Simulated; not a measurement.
# ScS, PBE: a self-consistent calculation at fixed positions

Program: an electronic-structure code (development build), plane waves with its own PAW datasets. The cell is a known structure type with other elements put in, then strained and with its atoms displaced. It was generated, and needn't be a real material.

## Input

Lengths are in Å, energies in eV and positions fractional. Keys for the starting density, mixing and convergence are left out.

```yaml
crystal:
  lattice:
    - [0.04434, 2.732828, 2.691364]
    - [2.825182, -0.039558, 2.775261]
    - [2.775132, 2.766675, 0.010492]
  atoms:
    - { symbol: Sc, position: [0.083424, 0.014331, 0.979432] }
    - { symbol: S, position: [0.467391, 0.504918, 0.485313] }
kpoints:
  mp_grid: { grid: [6, 6, 6], shift: [0.5, 0.5, 0.5] }
magnetization:
  spin_polarized: false
scf:
  occupations: { method: fermi_dirac }
  lower_state_search: "off"
hamiltonian:
  pseudopotentials: { kind: paw }
  xc: pbe
basis:
  ecutwfc: 420
```

## Result

- Free energy: -3041.0377 eV per cell, -1520.5188 eV per atom (its zero depends on the PAW datasets)
- Energy extrapolated to zero smearing: -3041.0102 eV per cell
- Valence electrons: 17
- k-points at the start of the run: 108
- Spin: not polarised

Electrons near each atom are the smooth valence density's integral over a sphere (radii in Å: Sc 1.40, S 1.32). The spheres may overlap, only waves up to 11 Å⁻¹ are summed, and the values aren't ionic charges.

| Atom | Electrons |
|---|---|
| Sc 1 | 9.56 |
| S 2 | 5.45 |

Long-wave Fourier components of the smooth valence density, as its integral over the cell times exp(-iG·r), in electrons:

| h k l | d, Å | Re | Im |
|---|---|---|---|
| 0 1 0 | 3.252 | 3.66 | -0.52 |
| 1 1 1 | 3.190 | 3.04 | -3.95 |
| 0 0 1 | 3.174 | 3.63 | 0.58 |
| 1 0 0 | 3.122 | 2.87 | -3.92 |
| 0 1 1 | 2.777 | 8.20 | 0.37 |
| 1 0 1 | 2.769 | 7.60 | -1.62 |
| 1 1 0 | 2.726 | 6.87 | -2.97 |
| 1 2 1 | 1.980 | 4.14 | -2.01 |
| 0 1 -1 | 1.969 | 4.58 | -0.94 |
| 1 -1 0 | 1.962 | 4.35 | -1.51 |
| 1 1 2 | 1.959 | 4.43 | -1.13 |
| 2 1 1 | 1.917 | 2.62 | -2.97 |
| 1 0 -1 | 1.913 | 3.68 | -2.26 |
| 0 2 1 | 1.692 | 2.93 | -0.17 |

This state isn't known to be the ground state.
